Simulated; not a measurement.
# BaSm2CoO5, PBE: a self-consistent calculation at fixed positions

Program: an electronic-structure code (development build), plane waves with its own PAW datasets. The cell is strained, with displaced atoms. It was generated, and needn't be a real material.

## Input

Lengths are in Å, energies in eV and positions fractional. Keys for the starting density, mixing and convergence are left out.

```yaml
crystal:
  lattice:
    - [0.081017, 5.966675, -0.159407]
    - [3.777224, 0.051989, 0.079553]
    - [1.806231, 3.167348, -5.943747]
  atoms:
    - { symbol: Ba, position: [0.987671, 0.981744, 0.996562] }
    - { symbol: Sm, position: [0.715772, 0.207161, 0.575333], spin: 5.0 }
    - { symbol: Sm, position: [0.305104, 0.869321, 0.404754], spin: 5.0 }
    - { symbol: Co, position: [0.54395, 0.523563, 0.977485], spin: -3.0 }
    - { symbol: O, position: [0.538819, 0.020587, 0.988126] }
    - { symbol: O, position: [0.105251, 0.38737, 0.259539] }
    - { symbol: O, position: [0.565628, 0.335991, 0.30722] }
    - { symbol: O, position: [0.917785, 0.64142, 0.683962] }
    - { symbol: O, position: [0.381687, 0.618698, 0.72845] }
kpoints:
  mp_grid: { grid: [4, 5, 3], shift: [0.5, 0.0, 0.5] }
magnetization:
  spin_polarized: true
scf:
  occupations: { method: fermi_dirac }
hamiltonian:
  pseudopotentials: { kind: paw }
  xc: pbe
basis:
  ecutwfc: 420
```

## Result

- Free energy: -30410.9120 eV per cell, -3378.9902 eV per atom (its zero depends on the PAW datasets)
- Energy extrapolated to zero smearing: -30410.6956 eV per cell
- Valence electrons: 89
- k-points at the start of the run: 30
- Spin: collinear
- Total spin moment of the cell: about 7.7 μB

Electrons near each atom are the smooth valence density's integral over a sphere (radii in Å: Ba 1.40, Sm 1.40, Co 1.39, O 0.95). The spheres may overlap, only waves up to 11 Å⁻¹ are summed, and the values aren't ionic charges. The spin moments are the program's own, from other spheres that don't overlap.

| Atom | Electrons | Spin moment, μB |
|---|---|---|
| Ba 1 | 7.38 | 0.01 |
| Sm 2 | 13.78 | 5.04 |
| Sm 3 | 13.91 | 4.90 |
| Co 4 | 16.83 | -2.03 |
| O 5 | 5.72 | -0.18 |
| O 6 | 5.59 | -0.11 |
| O 7 | 5.68 | -0.10 |
| O 8 | 5.65 | -0.12 |
| O 9 | 5.58 | -0.14 |

Long-wave Fourier components of the smooth valence density, as its integral over the cell times exp(-iG·r), in electrons:

| h k l | d, Å | Re | Im |
|---|---|---|---|
| 0 0 1 | 5.893 | 0.17 | 1.18 |
| 1 0 1 | 5.438 | -20.2 | 3.21 |
| 1 0 0 | 5.205 | -20.1 | 4.14 |
| 0 1 0 | 3.640 | -7.48 | -0.77 |
| 0 1 1 | 3.550 | -14.8 | -0.30 |
| 1 0 2 | 3.365 | 0.08 | 0.13 |
| 1 1 1 | 3.231 | -5.06 | 3.10 |
| 1 0 -1 | 3.201 | 1.30 | 3.59 |
| 1 -1 0 | 3.147 | -6.56 | -4.30 |
| 2 0 1 | 2.979 | 18.3 | -9.64 |
| 0 0 2 | 2.947 | 12.5 | 4.28 |
| 1 -1 1 | 2.854 | 22.5 | 5.60 |
| 1 1 0 | 2.842 | 20.7 | -2.37 |
| 1 1 2 | 2.824 | 26.0 | -1.95 |

This state isn't known to be the ground state. An open f shell has many self-consistent states, and a run often ends in a higher one.
